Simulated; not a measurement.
# Ba2TlN2, r2SCAN: a self-consistent calculation at fixed positions

Program: an electronic-structure code (development build), plane waves with its own PAW datasets. The cell is a known structure type with other elements put in, at an estimated volume. It was generated, and needn't be a real material.

## Input

Lengths are in Å, energies in eV and positions fractional. Keys for the starting density, mixing and convergence are left out.

```yaml
crystal:
  lattice:
    - [0.0, 4.392965, 0.0]
    - [4.392965, 0.0, 0.0]
    - [2.196482, 2.196482, -6.906329]
  atoms:
    - { symbol: Ba, position: [0.3443, 0.3443, 0.3114] }
    - { symbol: Ba, position: [0.6557, 0.6557, 0.6886] }
    - { symbol: Tl, position: [0.0, 0.0, 0.0] }
    - { symbol: "N", position: [0.1411, 0.1411, 0.7178] }
    - { symbol: "N", position: [0.8589, 0.8589, 0.2822] }
kpoints:
  mp_grid: { grid: [4, 4, 3], shift: [0.0, 0.0, 0.0] }
magnetization:
  spin_polarized: false
scf:
  occupations: { method: fermi_dirac }
  lower_state_search: "off"
hamiltonian:
  pseudopotentials: { kind: paw }
  xc: r2scan
basis:
  ecutwfc: 500
```

## Result

- Free energy: -24157.9938 eV per cell, -4831.5988 eV per atom (its zero depends on the PAW datasets)
- Energy extrapolated to zero smearing: -24157.9600 eV per cell
- Valence electrons: 43
- k-points at the start of the run: 17
- Spin: not polarised

Electrons near each atom are the smooth valence density's integral over a sphere (radii in Å: Ba 1.40, Tl 1.40, N 1.02). The spheres may overlap, only waves up to 11 Å⁻¹ are summed, and the values aren't ionic charges.

| Atom | Electrons |
|---|---|
| Ba 1 | 7.35 |
| Ba 2 | 7.35 |
| Tl 3 | 11.80 |
| N 4 | 4.74 |
| N 5 | 4.74 |

Long-wave Fourier components of the smooth valence density, as its integral over the cell times exp(-iG·r), in electrons:

| h k l | d, Å | Re | Im |
|---|---|---|---|
| 0 0 1 | 6.906 | 3.44 | 0.00 |
| 0 1 0 | 4.186 | 8.47 | 0.00 |
| 0 1 1 | 4.186 | 8.47 | 0.00 |
| 1 0 0 | 4.186 | 8.47 | 0.00 |
| 1 0 1 | 4.186 | 8.47 | 0.00 |
| 0 0 2 | 3.453 | -5.61 | 0.00 |
| 0 1 2 | 3.178 | 8.12 | 0.00 |
| 0 1 -1 | 3.178 | 8.12 | 0.00 |
| 1 0 2 | 3.178 | 8.12 | 0.00 |
| 1 0 -1 | 3.178 | 8.12 | 0.00 |
| 1 1 1 | 3.106 | 21.6 | 0.00 |
| 1 -1 0 | 3.106 | 21.6 | 0.00 |
| 1 1 0 | 2.833 | 2.69 | 0.00 |
| 1 1 2 | 2.833 | 2.69 | 0.00 |

This state isn't known to be the ground state.
